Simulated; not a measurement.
# Ce2In6, PBE: a self-consistent calculation at fixed positions

Program: an electronic-structure code (development build), plane waves with its own PAW datasets. The cell is strained, with displaced atoms. It was generated, and needn't be a real material.

## Input

Lengths are in Å, energies in eV and positions fractional. Keys for the starting density, mixing and convergence are left out.

```yaml
crystal:
  lattice:
    - [9.387613, -0.243244, -0.091002]
    - [-0.121622, 4.553227, -0.100493]
    - [-0.045501, -0.100493, 4.946074]
  atoms:
    - { symbol: Ce, position: [0.003153, 0.992193, 0.998148] }
    - { symbol: Ce, position: [0.513565, 0.001905, 0.995009] }
    - { symbol: In, position: [0.002224, 0.483912, 0.484417] }
    - { symbol: In, position: [0.501991, 0.509017, 0.522501] }
    - { symbol: In, position: [0.253193, 0.002261, 0.526021] }
    - { symbol: In, position: [0.754941, 0.01999, 0.492787] }
    - { symbol: In, position: [0.256608, 0.488084, 0.01382] }
    - { symbol: In, position: [0.76207, 0.479758, 0.985702] }
kpoints:
  mp_grid: { grid: [2, 4, 4], shift: [0.0, 0.0, 0.0] }
magnetization:
  spin_polarized: true
scf:
  occupations: { method: fermi_dirac }
hamiltonian:
  pseudopotentials: { kind: paw }
  xc: pbe
basis:
  ecutwfc: 420
```

## Result

- Free energy: -46741.4800 eV per cell, -5842.6850 eV per atom (its zero depends on the PAW datasets)
- Energy extrapolated to zero smearing: -46741.2597 eV per cell
- Valence electrons: 102
- k-points at the start of the run: 20
- Spin: collinear
- Total spin moment of the cell: about 1.9 μB

Electrons near each atom are the smooth valence density's integral over a sphere (radii in Å: Ce 1.40, In 1.40). The spheres may overlap, only waves up to 11 Å⁻¹ are summed, and the values aren't ionic charges. The spin moments are the program's own, from other spheres that don't overlap.

| Atom | Electrons | Spin moment, μB |
|---|---|---|
| Ce 1 | 9.36 | 0.81 |
| Ce 2 | 9.36 | 0.82 |
| In 3 | 11.46 | 0.01 |
| In 4 | 11.46 | 0.01 |
| In 5 | 11.43 | 0.01 |
| In 6 | 11.46 | 0.01 |
| In 7 | 11.46 | 0.02 |
| In 8 | 11.50 | 0.02 |

Long-wave Fourier components of the smooth valence density, as its integral over the cell times exp(-iG·r), in electrons:

| h k l | d, Å | Re | Im |
|---|---|---|---|
| 1 0 0 | 9.376 | 0.59 | 0.67 |
| 0 0 1 | 4.942 | -4.15 | 2.05 |
| 2 0 0 | 4.688 | -4.54 | 1.22 |
| 0 1 0 | 4.545 | -4.64 | -3.56 |
| 1 0 -1 | 4.409 | -0.06 | 2.82 |
| 1 0 1 | 4.335 | 0.48 | -2.07 |
| 1 -1 0 | 4.178 | -1.71 | 1.65 |
| 1 1 0 | 4.007 | 1.34 | -0.70 |
| 2 0 -1 | 3.437 | -5.63 | 0.79 |
| 0 1 -1 | 3.420 | -5.47 | -0.81 |
| 2 0 1 | 3.367 | -5.81 | 0.01 |
| 2 -1 0 | 3.354 | -6.25 | -4.40 |
| 0 1 1 | 3.276 | -5.96 | 0.85 |
| 1 -1 1 | 3.240 | 3.24 | 0.41 |

This state isn't known to be the ground state. An open f shell has many self-consistent states, and a run often ends in a higher one.
